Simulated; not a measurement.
# RuMn3N, r2SCAN +U: a self-consistent calculation at fixed positions

Program: an electronic-structure code (development build), plane waves with its own PAW datasets. The cell is a known structure type with other elements put in, at an estimated volume. It was generated, and needn't be a real material.

## Input

Lengths are in Å, energies in eV and positions fractional. Keys for the starting density, mixing and convergence are left out.

```yaml
crystal:
  lattice:
    - [3.908385, 0.0, 0.0]
    - [0.0, 3.908385, 0.0]
    - [0.0, 0.0, 3.908385]
  atoms:
    - { symbol: Ru, position: [0.0, 0.0, 0.0] }
    - { symbol: Mn, position: [0.0, 0.5, 0.5] }
    - { symbol: Mn, position: [0.5, 0.0, 0.5] }
    - { symbol: Mn, position: [0.5, 0.5, 0.0] }
    - { symbol: "N", position: [0.5, 0.5, 0.5] }
kpoints:
  mp_grid: { grid: [5, 5, 5], shift: [0.5, 0.5, 0.5] }
magnetization:
  spin_polarized: false
scf:
  occupations: { method: gaussian, width: 0.167 }
  lower_state_search: "off"
hamiltonian:
  pseudopotentials: { kind: paw }
  xc: r2scan
  hubbard:
    projectors: all-electron-ortho-atomic
    sites: [{ species: Mn, l: d, u_eff: 2.91 }]
basis:
  ecutwfc: 500
```

## Result

- Free energy: -17974.9871 eV per cell, -3594.9974 eV per atom (its zero depends on the PAW datasets)
- Energy extrapolated to zero smearing: -17974.9288 eV per cell
- Valence electrons: 66
- k-points at the start of the run: 10
- Spin: not polarised

Electrons near each atom are the smooth valence density's integral over a sphere (radii in Å: Ru 1.40, Mn 1.40, N 1.02). The spheres may overlap, only waves up to 11 Å⁻¹ are summed, and the values aren't ionic charges.

| Atom | Electrons |
|---|---|
| Ru 1 | 14.97 |
| Mn 2 | 14.99 |
| Mn 3 | 14.99 |
| Mn 4 | 14.99 |
| N 5 | 5.17 |

Eigenvalues of the Hubbard occupation matrices (for one spin):

- Mn 2 3d: 0.53 0.53 0.53 0.66 0.67
- Mn 3 3d: 0.53 0.53 0.53 0.66 0.67
- Mn 4 3d: 0.53 0.53 0.53 0.66 0.67

Long-wave Fourier components of the smooth valence density, as its integral over the cell times exp(-iG·r), in electrons:

| h k l | d, Å | Re | Im |
|---|---|---|---|
| 0 0 1 | 3.908 | -4.02 | 0.00 |
| 0 1 0 | 3.908 | -4.02 | 0.00 |
| 1 0 0 | 3.908 | -4.02 | 0.00 |
| 0 1 1 | 2.764 | 2.04 | 0.00 |
| 0 1 -1 | 2.764 | 2.04 | 0.00 |
| 1 0 1 | 2.764 | 2.04 | 0.00 |
| 1 0 -1 | 2.764 | 2.04 | 0.00 |
| 1 1 0 | 2.764 | 2.04 | 0.00 |
| 1 -1 0 | 2.764 | 2.04 | 0.00 |
| 1 1 1 | 2.256 | 29.5 | 0.00 |
| 1 1 -1 | 2.256 | 29.5 | 0.00 |
| 1 -1 1 | 2.256 | 29.5 | 0.00 |
| 1 -1 -1 | 2.256 | 29.5 | 0.00 |
| 0 0 2 | 1.954 | 29.3 | 0.00 |

A later search on this cell and these settings reached a state 92 meV per atom lower, so the state above isn't the ground state.
